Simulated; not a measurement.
# Cd3AlB4, r2SCAN: a self-consistent calculation at fixed positions

Program: an electronic-structure code (development build), plane waves with its own PAW datasets. The cell is a known structure type with other elements put in, at an estimated volume. It was generated, and needn't be a real material.

## Input

Lengths are in Å, energies in eV and positions fractional. Keys for the starting density, mixing and convergence are left out.

```yaml
crystal:
  lattice:
    - [3.320774, 0.0, 0.0]
    - [0.0, 3.345717, 0.0]
    - [0.0, 0.0, 9.048986]
  atoms:
    - { symbol: Cd, position: [0.5, 0.0, 0.0] }
    - { symbol: Cd, position: [0.0, 0.0, 0.29923] }
    - { symbol: Cd, position: [0.0, 0.0, 0.70077] }
    - { symbol: Al, position: [0.5, 0.5, 0.5] }
    - { symbol: B, position: [0.0, 0.5, 0.1077] }
    - { symbol: B, position: [0.0, 0.5, 0.8923] }
    - { symbol: B, position: [0.5, 0.5, 0.2214] }
    - { symbol: B, position: [0.5, 0.5, 0.7786] }
kpoints:
  mp_grid: { grid: [5, 5, 2], shift: [0.0, 0.0, 0.5] }
magnetization:
  spin_polarized: false
scf:
  occupations: { method: fermi_dirac, width: 0.1425 }
  lower_state_search: "off"
hamiltonian:
  pseudopotentials: { kind: paw }
  xc: r2scan
basis:
  ecutwfc: 500
```

## Result

- Free energy: -25964.4764 eV per cell, -3245.5595 eV per atom (its zero depends on the PAW datasets)
- Energy extrapolated to zero smearing: -25964.4073 eV per cell
- Valence electrons: 75
- k-points at the start of the run: 9
- Spin: not polarised

Electrons near each atom are the smooth valence density's integral over a sphere (radii in Å: Cd 1.40, Al 1.40, B 1.15). The spheres may overlap, only waves up to 11 Å⁻¹ are summed, and the values aren't ionic charges.

| Atom | Electrons |
|---|---|
| Cd 1 | 18.96 |
| Cd 2 | 19.02 |
| Cd 3 | 19.02 |
| Al 4 | 1.93 |
| B 5 | 2.89 |
| B 6 | 2.89 |
| B 7 | 2.80 |
| B 8 | 2.80 |

Long-wave Fourier components of the smooth valence density, as its integral over the cell times exp(-iG·r), in electrons:

| h k l | d, Å | Re | Im |
|---|---|---|---|
| 0 0 1 | 9.049 | 10.2 | 0.00 |
| 0 0 2 | 4.524 | -12.1 | 0.00 |
| 0 1 0 | 3.346 | 36.0 | 0.00 |
| 1 0 0 | 3.321 | 13.6 | 0.00 |
| 0 1 1 | 3.138 | 3.09 | 0.00 |
| 0 1 -1 | 3.138 | 3.09 | 0.00 |
| 1 0 1 | 3.118 | -19.9 | 0.00 |
| 1 0 -1 | 3.118 | -19.9 | 0.00 |
| 0 0 3 | 3.016 | 32.0 | 0.00 |
| 0 1 2 | 2.690 | -6.35 | 0.00 |
| 0 1 -2 | 2.690 | -6.35 | 0.00 |
| 1 0 2 | 2.677 | -30.1 | 0.00 |
| 1 0 -2 | 2.677 | -30.1 | 0.00 |
| 1 1 0 | 2.357 | 11.1 | 0.00 |

This state isn't known to be the ground state.
